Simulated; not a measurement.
# Mg3Zn3PdSr2O3, PBE: a self-consistent calculation at fixed positions

Program: an electronic-structure code (development build), plane waves with its own PAW datasets. The cell is a stack of two films. It was generated, and needn't be a real material.

## Input

Lengths are in Å, energies in eV and positions fractional. Keys for the starting density, mixing and convergence are left out.

```yaml
crystal:
  lattice:
    - [3.334138, -0.041998, 0.033395]
    - [-0.044801, 3.461762, -0.080199]
    - [0.163874, -0.36893, 16.60959]
  atoms:
    - { symbol: Mg, position: [0.954433, 0.498529, 0.114017] }
    - { symbol: Mg, position: [0.979166, 0.45919, 0.288337] }
    - { symbol: Mg, position: [0.034955, 0.457388, 0.447275] }
    - { symbol: Zn, position: [0.474973, 0.988681, 0.029542] }
    - { symbol: Zn, position: [0.491824, 0.007399, 0.192035] }
    - { symbol: Zn, position: [0.478323, 0.994599, 0.360982] }
    - { symbol: Pd, position: [0.573897, 0.384997, 0.91178] }
    - { symbol: Sr, position: [0.081988, 0.883457, 0.774657] }
    - { symbol: Sr, position: [0.52376, 0.43056, 0.571551] }
    - { symbol: O, position: [0.032391, 0.850089, 0.597182] }
    - { symbol: O, position: [0.591883, 0.445121, 0.771901] }
    - { symbol: O, position: [0.564412, 0.901218, 0.909849] }
kpoints:
  mp_grid: { grid: [5, 5, 1], shift: [0.5, 0.5, 0.0] }
magnetization:
  spin_polarized: false
scf:
  occupations: { method: fermi_dirac }
  lower_state_search: "off"
hamiltonian:
  pseudopotentials: { kind: paw }
  xc: pbe
basis:
  ecutwfc: 420
```

## Result

- Free energy: -31490.8438 eV per cell, -2624.2370 eV per atom (its zero depends on the PAW datasets)
- Energy extrapolated to zero smearing: -31490.7844 eV per cell
- Valence electrons: 122
- k-points at the start of the run: 13
- Spin: not polarised

Electrons near each atom are the smooth valence density's integral over a sphere (radii in Å: Mg 1.40, Zn 1.40, Pd 1.40, Sr 1.40, O 0.95). The spheres may overlap, only waves up to 11 Å⁻¹ are summed, and the values aren't ionic charges.

| Atom | Electrons |
|---|---|
| Mg 1 | 9.09 |
| Mg 2 | 9.17 |
| Mg 3 | 9.14 |
| Zn 4 | 11.45 |
| Zn 5 | 11.34 |
| Zn 6 | 11.39 |
| Pd 7 | 18.51 |
| Sr 8 | 8.30 |
| Sr 9 | 8.38 |
| O 10 | 5.64 |
| O 11 | 5.68 |
| O 12 | 6.03 |

Long-wave Fourier components of the smooth valence density, as its integral over the cell times exp(-iG·r), in electrons:

| h k l | d, Å | Re | Im |
|---|---|---|---|
| 0 0 1 | 16.594 | 12.8 | -5.89 |
| 0 0 2 | 8.297 | 3.83 | 12.6 |
| 0 0 3 | 5.531 | -3.00 | 7.66 |
| 0 0 4 | 4.149 | -9.63 | -2.24 |
| 0 1 0 | 3.458 | -3.26 | -5.54 |
| 0 1 -1 | 3.416 | 9.06 | 3.52 |
| 0 1 1 | 3.356 | 3.29 | -9.82 |
| 1 0 0 | 3.333 | -20.2 | 5.66 |
| 0 0 5 | 3.319 | 2.98 | 14.7 |
| 1 0 1 | 3.280 | -24.9 | 3.81 |
| 1 0 -1 | 3.256 | -17.7 | 13.0 |
| 0 1 -2 | 3.244 | -11.8 | 1.45 |
| 0 1 2 | 3.142 | 4.01 | -7.83 |
| 1 0 2 | 3.113 | -11.8 | -11.8 |

This state isn't known to be the ground state.
